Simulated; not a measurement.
# Bi, PBE: a self-consistent calculation at fixed positions

Program: an electronic-structure code (development build), plane waves with its own PAW datasets. The system is an isolated atom, molecule or cluster in a periodic box.

## Input

Lengths are in Å, energies in eV and positions fractional. Keys for the starting density, mixing and convergence are left out.

```yaml
crystal:
  lattice:
    - [7.585532, 0.0, 0.0]
    - [0.0, 6.996872, 0.0]
    - [0.0, 0.0, 9.364745]
  atoms:
    - { symbol: Bi, position: [0.627444, 0.036709, 0.880285] }
kpoints:
  mp_grid: { grid: [1, 1, 1], shift: [0.0, 0.0, 0.0] }
magnetization:
  spin_polarized: false
scf:
  occupations: { method: fermi_dirac }
  lower_state_search: "off"
hamiltonian:
  pseudopotentials: { kind: paw }
  xc: pbe
basis:
  ecutwfc: 420
```

## Result

- Free energy: -12393.0136 eV per cell, -12393.0136 eV per atom (its zero depends on the PAW datasets)
- Energy extrapolated to zero smearing: -12392.8061 eV per cell
- Valence electrons: 15
- k-points at the start of the run: 1
- Spin: not polarised

Electrons near each atom are the smooth valence density's integral over a sphere (radii in Å: Bi 1.40). The spheres may overlap, only waves up to 11 Å⁻¹ are summed, and the values aren't ionic charges.

| Atom | Electrons |
|---|---|
| Bi 1 | 12.65 |

Long-wave Fourier components of the smooth valence density, as its integral over the cell times exp(-iG·r), in electrons:

| h k l | d, Å | Re | Im |
|---|---|---|---|
| 0 0 1 | 9.365 | 10.1 | 9.43 |
| 1 0 0 | 7.585 | -9.24 | 9.53 |
| 0 1 0 | 6.997 | 12.7 | -2.98 |
| 1 0 1 | 5.894 | -12.3 | 0.60 |
| 1 0 -1 | 5.894 | -0.22 | 12.3 |
| 0 1 1 | 5.605 | 10.5 | 6.03 |
| 0 1 -1 | 5.605 | 6.71 | -10.1 |
| 1 1 0 | 5.143 | -5.99 | 10.0 |
| 1 -1 0 | 5.143 | -9.83 | 6.30 |
| 0 0 2 | 4.682 | 0.73 | 11.0 |
| 1 1 1 | 4.508 | -10.5 | 3.00 |
| 1 1 -1 | 4.508 | 2.30 | 10.6 |
| 1 -1 1 | 4.508 | -10.7 | -1.97 |
| 1 -1 -1 | 4.508 | -2.68 | 10.6 |

This state isn't known to be the ground state.
